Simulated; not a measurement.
# Mn3Rh3As3, revPBE with spin-orbit coupling: a self-consistent calculation at fixed positions

Program: an electronic-structure code (development build), plane waves with its own PAW datasets. The cell matches entry 1008986 of the Crystallography Open Database, at 0.984 times its volume per atom.

## Input

Lengths are in Å, energies in eV and positions fractional. Keys for the starting density, mixing and convergence are left out.

```yaml
crystal:
  lattice:
    - [6.446764, 0.0, 0.0]
    - [-3.223382, 5.583065, 0.0]
    - [0.0, 0.0, 3.693811]
  atoms:
    - { symbol: Mn, position: [0.58, 0.0, 0.5] }
    - { symbol: Mn, position: [0.42, 0.42, 0.5] }
    - { symbol: Mn, position: [0.0, 0.58, 0.5] }
    - { symbol: Rh, position: [0.255, 0.0, 0.0] }
    - { symbol: Rh, position: [0.745, 0.745, 0.0] }
    - { symbol: Rh, position: [0.0, 0.255, 0.0] }
    - { symbol: As, position: [0.0, 0.0, 0.5] }
    - { symbol: As, position: [0.3333, 0.6667, 0.0] }
    - { symbol: As, position: [0.6667, 0.3333, 0.0] }
kpoints:
  mp_grid: { grid: [3, 3, 5], shift: [0.0, 0.0, 0.0] }
magnetization:
  noncollinear: true
  spin_orbit: true
scf:
  occupations: { method: fermi_dirac, width: 0.0248 }
hamiltonian:
  pseudopotentials: { kind: paw_fr }
  xc: revpbe
basis:
  ecutwfc: 420
```

## Result

- Free energy: -45517.5111 eV per cell, -5057.5012 eV per atom (its zero depends on the PAW datasets)
- Energy extrapolated to zero smearing: -45517.4904 eV per cell
- Valence electrons: 141
- k-points at the start of the run: 12
- Spin: spinor wavefunctions, with every site's spin moment under 0.01 μB

Electrons near each atom are the smooth valence density's integral over a sphere (radii in Å: Mn 1.40, Rh 1.40, As 1.40). The spheres may overlap, only waves up to 11 Å⁻¹ are summed, and the values aren't ionic charges.

| Atom | Electrons |
|---|---|
| Mn 1 | 14.32 |
| Mn 2 | 14.32 |
| Mn 3 | 14.32 |
| Rh 4 | 16.51 |
| Rh 5 | 16.51 |
| Rh 6 | 16.51 |
| As 7 | 14.62 |
| As 8 | 14.47 |
| As 9 | 14.47 |

Long-wave Fourier components of the smooth valence density, as its integral over the cell times exp(-iG·r), in electrons:

| h k l | d, Å | Re | Im |
|---|---|---|---|
| 0 1 0 | 5.583 | 3.78 | 0.00 |
| 1 0 0 | 5.583 | 3.78 | 0.00 |
| 1 -1 0 | 5.583 | 3.76 | 0.00 |
| 0 0 1 | 3.694 | 13.6 | 0.00 |
| 1 1 0 | 3.223 | 6.10 | -3.81 |
| 1 -2 0 | 3.223 | 6.10 | -3.81 |
| 2 -1 0 | 3.223 | 6.10 | 3.81 |
| 0 1 1 | 3.081 | -2.19 | 0.00 |
| 0 1 -1 | 3.081 | -2.19 | 0.00 |
| 1 0 1 | 3.081 | -2.19 | 0.00 |
| 1 0 -1 | 3.081 | -2.19 | 0.00 |
| 1 -1 1 | 3.081 | -2.20 | 0.00 |
| 1 -1 -1 | 3.081 | -2.20 | 0.00 |
| 0 2 0 | 2.792 | 10.5 | 0.00 |

This state isn't known to be the ground state.
